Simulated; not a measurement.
# F6CCs, r2SCAN: a self-consistent calculation at fixed positions

Program: an electronic-structure code (development build), plane waves with its own PAW datasets. The cell is a known structure type with other elements put in, then strained and with its atoms displaced. It was generated, and needn't be a real material.

## Input

Lengths are in Å, energies in eV and positions fractional. Keys for the starting density, mixing and convergence are left out.

```yaml
crystal:
  lattice:
    - [3.875838, 2.158033, 2.619408]
    - [-3.903446, 2.104153, 2.704377]
    - [-0.060466, -4.295901, 2.690069]
  atoms:
    - { symbol: F, position: [0.184936, 0.925897, 0.287646] }
    - { symbol: F, position: [0.290987, 0.196186, 0.913614] }
    - { symbol: F, position: [0.947103, 0.308621, 0.19198] }
    - { symbol: F, position: [0.809861, 0.099296, 0.706963] }
    - { symbol: F, position: [0.701043, 0.816427, 0.074631] }
    - { symbol: F, position: [0.091552, 0.711602, 0.817162] }
    - { symbol: C, position: [0.001878, 0.999749, 0.003194] }
    - { symbol: Cs, position: [0.502084, 0.494357, 0.50143] }
kpoints:
  mp_grid: { grid: [4, 4, 4], shift: [0.5, 0.5, 0.5] }
magnetization:
  spin_polarized: false
scf:
  occupations: { method: fermi_dirac }
  lower_state_search: "off"
hamiltonian:
  pseudopotentials: { kind: paw }
  xc: r2scan
basis:
  ecutwfc: 500
```

## Result

- Free energy: -10785.7806 eV per cell, -1348.2226 eV per atom (its zero depends on the PAW datasets)
- Energy extrapolated to zero smearing: -10785.6431 eV per cell
- Valence electrons: 55
- k-points at the start of the run: 32
- Spin: not polarised

Electrons near each atom are the smooth valence density's integral over a sphere (radii in Å: F 0.96, C 1.06, Cs 1.40). The spheres may overlap, only waves up to 11 Å⁻¹ are summed, and the values aren't ionic charges.

| Atom | Electrons |
|---|---|
| F 1 | 6.55 |
| F 2 | 6.53 |
| F 3 | 6.50 |
| F 4 | 6.51 |
| F 5 | 6.53 |
| F 6 | 6.51 |
| C 7 | 2.99 |
| Cs 8 | 6.68 |

Long-wave Fourier components of the smooth valence density, as its integral over the cell times exp(-iG·r), in electrons:

| h k l | d, Å | Re | Im |
|---|---|---|---|
| 0 1 0 | 5.136 | 8.85 | -1.02 |
| 1 0 0 | 5.080 | 9.82 | -1.35 |
| 0 0 1 | 5.034 | 9.95 | 0.22 |
| 1 -1 0 | 3.889 | 6.24 | 0.67 |
| 1 0 -1 | 3.775 | 6.96 | 0.15 |
| 0 1 -1 | 3.731 | 5.65 | 0.85 |
| 0 1 1 | 3.473 | 6.72 | 0.90 |
| 1 0 1 | 3.405 | 5.45 | -1.65 |
| 1 1 0 | 3.387 | 5.20 | -0.66 |
| 1 -1 -1 | 3.115 | 3.49 | 1.41 |
| 1 -1 1 | 3.041 | 3.77 | -0.31 |
| 1 1 -1 | 2.974 | 3.13 | -1.50 |
| 1 1 1 | 2.671 | -25.2 | 1.92 |
| 0 2 0 | 2.568 | -7.17 | 1.02 |

This state isn't known to be the ground state.
